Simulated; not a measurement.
# O3Sn2Cs2, PBE: a self-consistent calculation at fixed positions

Program: an electronic-structure code (development build), plane waves with its own PAW datasets. The cell is a known structure type with other elements put in, then strained and with its atoms displaced. It was generated, and needn't be a real material.

## Input

Lengths are in Å, energies in eV and positions fractional. Keys for the starting density, mixing and convergence are left out.

```yaml
crystal:
  lattice:
    - [3.207316, 5.425171, -0.064998]
    - [-3.027419, 5.321307, -0.040975]
    - [-0.079835, -3.63276, 5.30247]
  atoms:
    - { symbol: O, position: [0.983772, 0.995412, 0.499416] }
    - { symbol: O, position: [0.48359, 0.009072, 0.521558] }
    - { symbol: O, position: [0.009406, 0.503886, 0.509775] }
    - { symbol: Sn, position: [0.240678, 0.255937, 0.734693] }
    - { symbol: Sn, position: [0.732819, 0.759164, 0.282842] }
    - { symbol: Cs, position: [0.019344, 0.991484, 0.016926] }
    - { symbol: Cs, position: [0.51281, 0.473285, 0.489258] }
kpoints:
  mp_grid: { grid: [4, 4, 4], shift: [0.0, 0.0, 0.0] }
magnetization:
  spin_polarized: false
scf:
  occupations: { method: cold, width: 0.1534 }
  lower_state_search: "off"
hamiltonian:
  pseudopotentials: { kind: paw }
  xc: pbe
basis:
  ecutwfc: 420
```

## Result

- Free energy: -25093.9950 eV per cell, -3584.8564 eV per atom (its zero depends on the PAW datasets)
- Energy extrapolated to zero smearing: -25093.9950 eV per cell
- Valence electrons: 64
- k-points at the start of the run: 36
- Spin: not polarised

Electrons near each atom are the smooth valence density's integral over a sphere (radii in Å: O 0.95, Sn 1.40, Cs 1.40). The spheres may overlap, only waves up to 11 Å⁻¹ are summed, and the values aren't ionic charges.

| Atom | Electrons |
|---|---|
| O 1 | 5.57 |
| O 2 | 5.62 |
| O 3 | 5.63 |
| Sn 4 | 12.28 |
| Sn 5 | 12.21 |
| Cs 6 | 6.71 |
| Cs 7 | 6.72 |

Long-wave Fourier components of the smooth valence density, as the integral over the cell of the density times exp(-iG·r), in electrons:

| h k l | d, Å | Re | Im |
|---|---|---|---|
| 0 0 1 | 5.266 | -20.3 | 0.22 |
| 1 0 0 | 5.143 | 5.01 | -0.66 |
| 1 1 -1 | 5.115 | 9.18 | 0.62 |
| 0 1 0 | 5.032 | 5.87 | -0.69 |
| 1 0 -1 | 4.531 | -15.6 | -3.04 |
| 0 1 -1 | 4.416 | -15.7 | 0.82 |
| 1 1 0 | 4.402 | -15.8 | 0.26 |
| 1 1 -2 | 3.212 | 18.3 | 1.62 |
| 1 0 1 | 3.178 | 18.7 | -0.40 |
| 0 1 1 | 3.165 | 18.5 | -0.76 |
| 2 1 -1 | 3.150 | 18.5 | -0.30 |
| 1 -1 0 | 3.116 | 18.3 | 0.65 |
| 1 2 -1 | 3.061 | 17.9 | 1.66 |
| 1 0 -2 | 2.755 | 8.78 | 0.64 |

This state isn't known to be the ground state.
